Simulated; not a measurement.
# Cu2Yb2Si2, a composed functional: a self-consistent calculation at fixed positions

Program: an electronic-structure code (development build), plane waves with its own PAW datasets. The cell is a known structure type with other elements put in, then strained and with its atoms displaced. It was generated, and needn't be a real material.

## Input

Lengths are in Å, energies in eV and positions fractional. Keys for the starting density, mixing and convergence are left out.

```yaml
crystal:
  lattice:
    - [2.08392, 3.668898, 0.009671]
    - [-2.025571, 3.63521, 0.019655]
    - [-0.016678, 0.028285, 6.986196]
  atoms:
    - { symbol: Cu, position: [0.345869, 0.309502, 0.717281] }
    - { symbol: Cu, position: [0.692182, 0.624526, 0.174585] }
    - { symbol: Yb, position: [0.012499, 0.006297, 0.012888] }
    - { symbol: Yb, position: [0.95296, 0.975743, 0.489726] }
    - { symbol: Si, position: [0.35628, 0.289888, 0.259389] }
    - { symbol: Si, position: [0.678809, 0.654988, 0.762774] }
kpoints:
  mp_grid: { grid: [5, 5, 3], shift: [0.0, 0.0, 0.0] }
magnetization:
  spin_polarized: false
scf:
  occupations: { method: cold, width: 0.0422 }
  lower_state_search: "off"
hamiltonian:
  pseudopotentials: { kind: paw }
  xc: { exchange: { rpw86: 0.15, pbe: 0.85 }, correlation: pbesol }
basis:
  ecutwfc: 420
```

## Result

- Free energy: -42189.4409 eV per cell, -7031.5735 eV per atom (its zero depends on the PAW datasets)
- Energy extrapolated to zero smearing: -42189.4408 eV per cell
- Valence electrons: 94
- k-points at the start of the run: 38
- Spin: not polarised

Electrons near each atom are the smooth valence density's integral over a sphere (radii in Å: Cu 1.40, Yb 1.40, Si 1.40). The spheres may overlap, only waves up to 11 Å⁻¹ are summed, and the values aren't ionic charges.

| Atom | Electrons |
|---|---|
| Cu 1 | 18.78 |
| Cu 2 | 18.88 |
| Yb 3 | 22.29 |
| Yb 4 | 22.19 |
| Si 5 | 3.50 |
| Si 6 | 3.47 |

Long-wave Fourier components of the smooth valence density, as its integral over the cell times exp(-iG·r), in electrons:

| h k l | d, Å | Re | Im |
|---|---|---|---|
| 0 0 1 | 6.986 | 4.59 | -1.62 |
| 1 1 0 | 3.652 | 17.3 | 4.31 |
| 1 0 0 | 3.606 | 19.1 | 5.82 |
| 0 1 0 | 3.557 | 17.6 | -1.79 |
| 0 0 2 | 3.493 | 8.87 | -19.0 |
| 1 1 1 | 3.247 | -21.4 | -23.6 |
| 1 1 -1 | 3.225 | 22.4 | -13.4 |
| 1 0 -1 | 3.205 | -22.6 | 8.56 |
| 1 0 1 | 3.204 | 22.6 | -2.94 |
| 0 1 1 | 3.180 | 17.2 | 5.83 |
| 0 1 -1 | 3.159 | -24.3 | 3.35 |
| 1 1 2 | 2.534 | 31.6 | 8.26 |
| 1 1 -2 | 2.514 | 44.4 | -5.06 |
| 1 0 -2 | 2.509 | 33.4 | -0.39 |

This state isn't known to be the ground state.
